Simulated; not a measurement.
# O2S2La2Cu2, r2SCAN: a self-consistent calculation at fixed positions

Program: an electronic-structure code (development build), plane waves with its own PAW datasets. The cell is strained, with displaced atoms. It was generated, and needn't be a real material.

## Input

Lengths are in Å, energies in eV and positions fractional. Keys for the starting density, mixing and convergence are left out.

```yaml
crystal:
  lattice:
    - [4.130272, 0.05149, 0.067435]
    - [0.05149, 4.083795, 0.064461]
    - [0.143728, 0.137389, 8.223086]
  atoms:
    - { symbol: O, position: [0.241301, 0.761114, 0.003257] }
    - { symbol: O, position: [0.743215, 0.267419, 0.016404] }
    - { symbol: S, position: [0.240606, 0.256905, 0.674059] }
    - { symbol: S, position: [0.753266, 0.732016, 0.328974] }
    - { symbol: La, position: [0.231704, 0.228702, 0.143688] }
    - { symbol: La, position: [0.750547, 0.738375, 0.843567] }
    - { symbol: Cu, position: [0.244161, 0.760414, 0.494804] }
    - { symbol: Cu, position: [0.732134, 0.279765, 0.49795] }
kpoints:
  mp_grid: { grid: [4, 5, 3], shift: [0.5, 0.0, 0.5] }
magnetization:
  spin_polarized: true
scf:
  occupations: { method: gaussian, width: 0.0159 }
hamiltonian:
  pseudopotentials: { kind: paw }
  xc: r2scan
basis:
  ecutwfc: 500
```

## Result

- Free energy: -28752.9758 eV per cell, -3594.1220 eV per atom (its zero depends on the PAW datasets)
- Energy extrapolated to zero smearing: -28752.9758 eV per cell
- Valence electrons: 84
- k-points at the start of the run: 30
- Spin: collinear, with every site's spin moment under 0.01 μB

Electrons near each atom are the smooth valence density's integral over a sphere (radii in Å: O 0.95, S 1.32, La 1.40, Cu 1.40). The spheres may overlap, only waves up to 11 Å⁻¹ are summed, and the values aren't ionic charges.

| Atom | Electrons |
|---|---|
| O 1 | 5.74 |
| O 2 | 5.74 |
| S 3 | 5.41 |
| S 4 | 5.42 |
| La 5 | 8.30 |
| La 6 | 8.16 |
| Cu 7 | 18.44 |
| Cu 8 | 18.51 |

Long-wave Fourier components of the smooth valence density, as the integral over the cell of the density times exp(-iG·r), in electrons:

| h k l | d, Å | Re | Im |
|---|---|---|---|
| 0 0 1 | 8.217 | -18.8 | -1.11 |
| 1 0 0 | 4.128 | -0.11 | -0.09 |
| 0 0 2 | 4.108 | 34.9 | -0.07 |
| 0 1 0 | 4.081 | -2.42 | 0.25 |
| 1 0 1 | 3.738 | -0.83 | -0.70 |
| 0 1 1 | 3.703 | -0.34 | -1.23 |
| 1 0 -1 | 3.640 | 3.77 | -0.03 |
| 0 1 -1 | 3.610 | 4.64 | 0.02 |
| 1 0 2 | 2.961 | -11.7 | -1.13 |
| 0 1 2 | 2.943 | -14.6 | -0.99 |
| 1 1 0 | 2.938 | 25.2 | -3.39 |
| 1 -1 0 | 2.868 | -24.5 | -7.36 |
| 1 0 -2 | 2.865 | 8.46 | -0.15 |
| 0 1 -2 | 2.850 | 10.4 | 0.62 |

This state isn't known to be the ground state.
